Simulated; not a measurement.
# Cr2Sr4Cl8, r2SCAN: a self-consistent calculation at fixed positions

Program: an electronic-structure code (development build), plane waves with its own PAW datasets. The cell is a known structure type with other elements put in, at an estimated volume. It was generated, and needn't be a real material.

## Input

Lengths are in Å, energies in eV and positions fractional. Keys for the starting density, mixing and convergence are left out.

```yaml
crystal:
  lattice:
    - [4.115208, 0.0, 0.0]
    - [0.0, 11.737193, 0.0]
    - [-0.346216, 0.0, 6.954542]
  atoms:
    - { symbol: Cr, position: [0.0, 0.0, 0.0] }
    - { symbol: Cr, position: [0.0, 0.5, 0.5] }
    - { symbol: Sr, position: [0.5128, 0.1826, 0.4272] }
    - { symbol: Sr, position: [0.4872, 0.6826, 0.0728] }
    - { symbol: Sr, position: [0.4872, 0.8174, 0.5728] }
    - { symbol: Sr, position: [0.5128, 0.3174, 0.9272] }
    - { symbol: Cl, position: [0.5627, 0.4507, 0.2619] }
    - { symbol: Cl, position: [0.4373, 0.9507, 0.2381] }
    - { symbol: Cl, position: [0.4373, 0.5493, 0.7381] }
    - { symbol: Cl, position: [0.5627, 0.0493, 0.7619] }
    - { symbol: Cl, position: [0.0061, 0.1922, 0.1367] }
    - { symbol: Cl, position: [0.9939, 0.6922, 0.3633] }
    - { symbol: Cl, position: [0.9939, 0.8078, 0.8633] }
    - { symbol: Cl, position: [0.0061, 0.3078, 0.6367] }
kpoints:
  mp_grid: { grid: [5, 2, 3], shift: [0.5, 0.5, 0.0] }
magnetization:
  spin_polarized: false
scf:
  occupations: { method: fermi_dirac, width: 0.0103 }
  lower_state_search: "off"
hamiltonian:
  pseudopotentials: { kind: paw }
  xc: r2scan
basis:
  ecutwfc: 500
```

## Result

- Free energy: -29672.9585 eV per cell, -2119.4970 eV per atom (its zero depends on the PAW datasets)
- Energy extrapolated to zero smearing: -29672.9548 eV per cell
- Valence electrons: 124
- k-points at the start of the run: 8
- Spin: not polarised

Electrons near each atom are the smooth valence density's integral over a sphere (radii in Å: Cr 1.40, Sr 1.40, Cl 1.28). The spheres may overlap, only waves up to 11 Å⁻¹ are summed, and the values aren't ionic charges.

| Atom | Electrons |
|---|---|
| Cr 1 | 13.18 |
| Cr 2 | 13.18 |
| Sr 3 | 8.07 |
| Sr 4 | 8.07 |
| Sr 5 | 8.07 |
| Sr 6 | 8.07 |
| Cl 7 | 6.29 |
| Cl 8 | 6.29 |
| Cl 9 | 6.29 |
| Cl 10 | 6.29 |
| Cl 11 | 6.35 |
| Cl 12 | 6.35 |
| Cl 13 | 6.35 |
| Cl 14 | 6.35 |

Long-wave Fourier components of the smooth valence density, as its integral over the cell times exp(-iG·r), in electrons:

| h k l | d, Å | Re | Im |
|---|---|---|---|
| 0 1 1 | 5.983 | 20.7 | 0.00 |
| 0 1 -1 | 5.983 | 20.7 | 0.00 |
| 0 2 0 | 5.869 | 6.16 | 0.00 |
| 0 2 1 | 4.485 | -7.04 | 0.00 |
| 0 2 -1 | 4.485 | 7.04 | 0.00 |
| 1 0 0 | 4.110 | -0.92 | 0.00 |
| 1 1 0 | 3.879 | 3.28 | 0.00 |
| 1 -1 0 | 3.879 | -3.28 | 0.00 |
| 0 0 2 | 3.477 | 14.5 | 0.00 |
| 1 1 -1 | 3.458 | 37.4 | 0.00 |
| 1 -1 -1 | 3.458 | 37.4 | 0.00 |
| 0 3 1 | 3.410 | 29.8 | 0.00 |
| 0 3 -1 | 3.410 | 29.8 | 0.00 |
| 1 2 0 | 3.367 | 9.62 | 0.00 |

This state isn't known to be the ground state.
